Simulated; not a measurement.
# Sr2Cu3S2O2, a composed functional: a self-consistent calculation at fixed positions

Program: an electronic-structure code (development build), plane waves with its own PAW datasets. The cell is strained, with displaced atoms. It was generated, and needn't be a real material.

## Input

Lengths are in Å, energies in eV and positions fractional. Keys for the starting density, mixing and convergence are left out.

```yaml
crystal:
  lattice:
    - [-0.1905, 3.958593, -0.05718]
    - [3.975082, -0.1905, 0.013769]
    - [1.860296, 2.016913, -9.025563]
  atoms:
    - { symbol: Sr, position: [0.559024, 0.589681, 0.830649] }
    - { symbol: Sr, position: [0.427108, 0.444104, 0.174549] }
    - { symbol: Cu, position: [0.04021, 0.000946, 0.017491] }
    - { symbol: S, position: [0.128994, 0.172169, 0.696711] }
    - { symbol: S, position: [0.822587, 0.813101, 0.351142] }
    - { symbol: Cu, position: [0.225678, 0.657681, 0.521684] }
    - { symbol: Cu, position: [0.765747, 0.282794, 0.4881] }
    - { symbol: O, position: [0.007777, 0.498828, 0.999526] }
    - { symbol: O, position: [0.485394, 0.098887, 0.013675] }
kpoints:
  mp_grid: { grid: [5, 5, 2], shift: [0.0, 0.0, 0.0] }
magnetization:
  spin_polarized: false
scf:
  occupations: { method: fermi_dirac, width: 0.046 }
  lower_state_search: "off"
hamiltonian:
  pseudopotentials: { kind: paw }
  xc: { exchange: r2scan, correlation: pbe }
basis:
  ecutwfc: 500
```

## Result

- Free energy: -29957.0602 eV per cell, -3328.5622 eV per atom (its zero depends on the PAW datasets)
- Energy extrapolated to zero smearing: -29957.0544 eV per cell
- Valence electrons: 101
- k-points at the start of the run: 26
- Spin: not polarised

Electrons near each atom are the smooth valence density's integral over a sphere (radii in Å: Sr 1.40, Cu 1.40, S 1.32, O 0.95). The spheres may overlap, only waves up to 11 Å⁻¹ are summed, and the values aren't ionic charges.

| Atom | Electrons |
|---|---|
| Sr 1 | 8.19 |
| Sr 2 | 8.18 |
| Cu 3 | 19.17 |
| S 4 | 5.42 |
| S 5 | 5.49 |
| Cu 6 | 18.56 |
| Cu 7 | 18.56 |
| O 8 | 5.74 |
| O 9 | 5.80 |

Long-wave Fourier components of the smooth valence density, as its integral over the cell times exp(-iG·r), in electrons:

| h k l | d, Å | Re | Im |
|---|---|---|---|
| 0 0 1 | 9.001 | -3.22 | -0.70 |
| 0 0 2 | 4.500 | 47.4 | -4.84 |
| 1 0 1 | 3.876 | 8.18 | -6.15 |
| 0 1 0 | 3.873 | -4.73 | -4.17 |
| 0 1 1 | 3.865 | 18.4 | -3.08 |
| 1 0 0 | 3.829 | 12.7 | -4.46 |
| 1 0 2 | 3.340 | 6.46 | -5.71 |
| 0 1 -1 | 3.313 | 22.1 | 1.06 |
| 0 1 2 | 3.298 | 3.16 | -6.29 |
| 1 0 -1 | 3.253 | 1.42 | -5.47 |
| 0 0 3 | 3.000 | -9.51 | -5.18 |
| 1 -1 0 | 2.939 | -7.49 | 0.13 |
| 1 -1 1 | 2.815 | 32.0 | -11.7 |
| 1 -1 -1 | 2.773 | 36.9 | -8.03 |

This state isn't known to be the ground state.
